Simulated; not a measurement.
# In2Co3S2, PBE +U: a self-consistent calculation at fixed positions

Program: an electronic-structure code (development build), plane waves with its own PAW datasets. The cell is strained, with displaced atoms. It was generated, and needn't be a real material.

## Input

Lengths are in Å, energies in eV and positions fractional. Keys for the starting density, mixing and convergence are left out.

```yaml
crystal:
  lattice:
    - [-0.045214, -3.06589, 4.378258]
    - [2.647152, -1.668442, -4.431921]
    - [2.899038, 1.663946, 4.371874]
  atoms:
    - { symbol: In, position: [0.001727, 0.008391, 0.995562] }
    - { symbol: Co, position: [0.985483, 0.509017, 0.518508], spin: 3, spin_axis: [-0.00846, -0.57358, 0.81911] }
    - { symbol: Co, position: [0.480861, 0.975334, 0.490027], spin: 3, spin_axis: [-0.00846, -0.57358, 0.81911] }
    - { symbol: Co, position: [0.013105, 0.994584, 0.503075], spin: 3, spin_axis: [-0.00846, -0.57358, 0.81911] }
    - { symbol: S, position: [0.754508, 0.288967, 0.839143] }
    - { symbol: S, position: [0.2808, 0.749928, 0.19467] }
    - { symbol: In, position: [0.473803, 0.480869, 0.498376] }
kpoints:
  mp_grid: { grid: [4, 4, 4], shift: [0.5, 0.5, 0.5] }
magnetization:
  noncollinear: true
  spin_orbit: false
scf:
  occupations: { method: fermi_dirac }
hamiltonian:
  pseudopotentials: { kind: paw }
  xc: pbe
  hubbard:
    projectors: all-electron-ortho-atomic
    sites: [{ species: Co, l: d, u_eff: 6.93 }]
basis:
  ecutwfc: 420
```

## Result

- Free energy: -28368.7318 eV per cell, -4052.6760 eV per atom (its zero depends on the PAW datasets)
- Energy extrapolated to zero smearing: -28368.7041 eV per cell
- Valence electrons: 89
- k-points at the start of the run: 64
- Spin: spinor wavefunctions
- Total spin moment of the cell: about (0.0, -2.7, 3.9) μB

Electrons near each atom are the smooth valence density's integral over a sphere (radii in Å: In 1.40, Co 1.39, S 1.32). The spheres may overlap, only waves up to 11 Å⁻¹ are summed, and the values aren't ionic charges. The spin moments are the program's own, under a smooth weight round each atom that overlaps its neighbours', so an atom can show some of a neighbour's spin and they needn't add up to the total.

| Atom | Electrons | Spin moment (x, y, z), μB |
|---|---|---|
| In 1 | 11.46 | 0.00, 0.00, 0.00 |
| Co 2 | 16.95 | -0.02, -1.06, 1.51 |
| Co 3 | 17.26 | -0.01, -0.82, 1.18 |
| Co 4 | 17.28 | -0.01, -0.83, 1.19 |
| S 5 | 5.54 | 0.00, -0.01, 0.01 |
| S 6 | 6.01 | 0.00, -0.03, 0.04 |
| In 7 | 11.56 | 0.00, 0.01, -0.02 |

Eigenvalues of the Hubbard occupation matrices (spin and orbital together):

- Co 2 3d: 0.06 0.07 0.81 0.90 0.95 0.97 0.97 0.98 0.98 0.99
- Co 3 3d: 0.06 0.32 0.85 0.91 0.94 0.96 0.96 0.97 0.97 0.98
- Co 4 3d: 0.06 0.31 0.85 0.91 0.94 0.96 0.96 0.97 0.97 0.98

Long-wave Fourier components of the smooth valence density, as its integral over the cell times exp(-iG·r), in electrons:

| h k l | d, Å | Re | Im |
|---|---|---|---|
| 0 0 1 | 4.583 | -40.5 | 0.85 |
| 0 1 0 | 4.449 | 13.6 | 2.04 |
| 1 0 0 | 4.417 | 14.0 | -3.28 |
| 1 -1 1 | 4.394 | 12.6 | 3.19 |
| 0 1 -1 | 3.891 | -2.98 | -0.85 |
| 1 -1 0 | 3.880 | -2.94 | -2.52 |
| 1 0 1 | 3.816 | -2.76 | 7.50 |
| 1 0 -1 | 2.784 | 6.08 | -0.20 |
| 0 1 1 | 2.772 | 5.59 | -5.02 |
| 1 -1 2 | 2.748 | 5.12 | -1.53 |
| 1 -2 1 | 2.712 | 6.10 | -0.01 |
| 1 1 0 | 2.701 | 6.06 | -3.81 |
| 2 -1 1 | 2.672 | 5.72 | 3.26 |
| 1 -1 -1 | 2.382 | 8.65 | 2.49 |

This state isn't known to be the ground state.
